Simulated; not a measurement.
# TlNMn3, r2SCANh: a self-consistent calculation at fixed positions

Program: an electronic-structure code (development build), plane waves with its own PAW datasets. The cell is a known structure type with other elements put in, then strained and with its atoms displaced. It was generated, and needn't be a real material.

## Input

Lengths are in Å, energies in eV and positions fractional. Keys for the starting density, mixing and convergence are left out.

```yaml
crystal:
  lattice:
    - [4.215568, -0.087645, -0.113126]
    - [-0.087645, 4.25111, -0.020452]
    - [-0.113126, -0.020452, 4.143928]
  atoms:
    - { symbol: Tl, position: [0.004771, 0.013694, 0.017142] }
    - { symbol: "N", position: [0.498772, 0.528942, 0.501564] }
    - { symbol: Mn, position: [0.023337, 0.490295, 0.490169], spin: 4.5 }
    - { symbol: Mn, position: [0.512763, 0.991713, 0.510204], spin: 4.5 }
    - { symbol: Mn, position: [0.506439, 0.503327, 0.014998], spin: 4.5 }
kpoints:
  mp_grid: { grid: [3, 3, 3], shift: [0, 0, 0] }
magnetization:
  spin_polarized: true
scf:
  occupations: { method: fermi_dirac }
hamiltonian:
  pseudopotentials: { kind: paw }
  xc: r2scanh
basis:
  ecutwfc: 500
```

## Result

The hybrid ran on the mesh above. Its free energy and density were then corrected to a 4×4×4 mesh, by adding the change that an r2SCAN run showed between the two meshes.

- Free energy: -23553.3832 eV per cell, -4710.6766 eV per atom (its zero depends on the PAW datasets)
- Valence electrons: 63
- k-points at the start of the run: 14
- Spin: collinear
- Total spin moment of the cell: about 3.9 μB

Electrons near each atom are the smooth valence density's integral over a sphere (radii in Å: Tl 1.40, N 1.02, Mn 1.40). The spheres may overlap, only waves up to 11 Å⁻¹ are summed, and the values aren't ionic charges. The spin moments are the program's own, from other spheres that don't overlap.

| Atom | Electrons | Spin moment, μB |
|---|---|---|
| Tl 1 | 11.56 | -0.06 |
| N 2 | 5.01 | -0.02 |
| Mn 3 | 14.32 | 3.57 |
| Mn 4 | 14.34 | 3.53 |
| Mn 5 | 14.36 | -3.65 |

Long-wave Fourier components of the smooth valence density, as its integral over the cell times exp(-iG·r), in electrons:

| h k l | d, Å | Re | Im |
|---|---|---|---|
| 0 1 0 | 4.248 | -7.00 | 0.11 |
| 1 0 0 | 4.208 | -7.13 | -0.63 |
| 0 0 1 | 4.139 | -7.05 | -2.07 |
| 1 -1 0 | 3.054 | 0.33 | 4.42 |
| 1 0 -1 | 3.035 | 0.30 | 2.04 |
| 0 1 -1 | 2.982 | 0.04 | -2.42 |
| 0 1 1 | 2.948 | -0.27 | 0.59 |
| 1 1 0 | 2.929 | -0.18 | -0.84 |
| 1 0 1 | 2.874 | -0.20 | -0.14 |
| 1 -1 -1 | 2.495 | 29.6 | -2.09 |
| 1 1 -1 | 2.444 | 29.4 | -0.27 |
| 1 -1 1 | 2.422 | 28.9 | -4.85 |
| 1 1 1 | 2.341 | 28.1 | -2.95 |
| 0 2 0 | 2.124 | 30.2 | -0.07 |

This state isn't known to be the ground state.
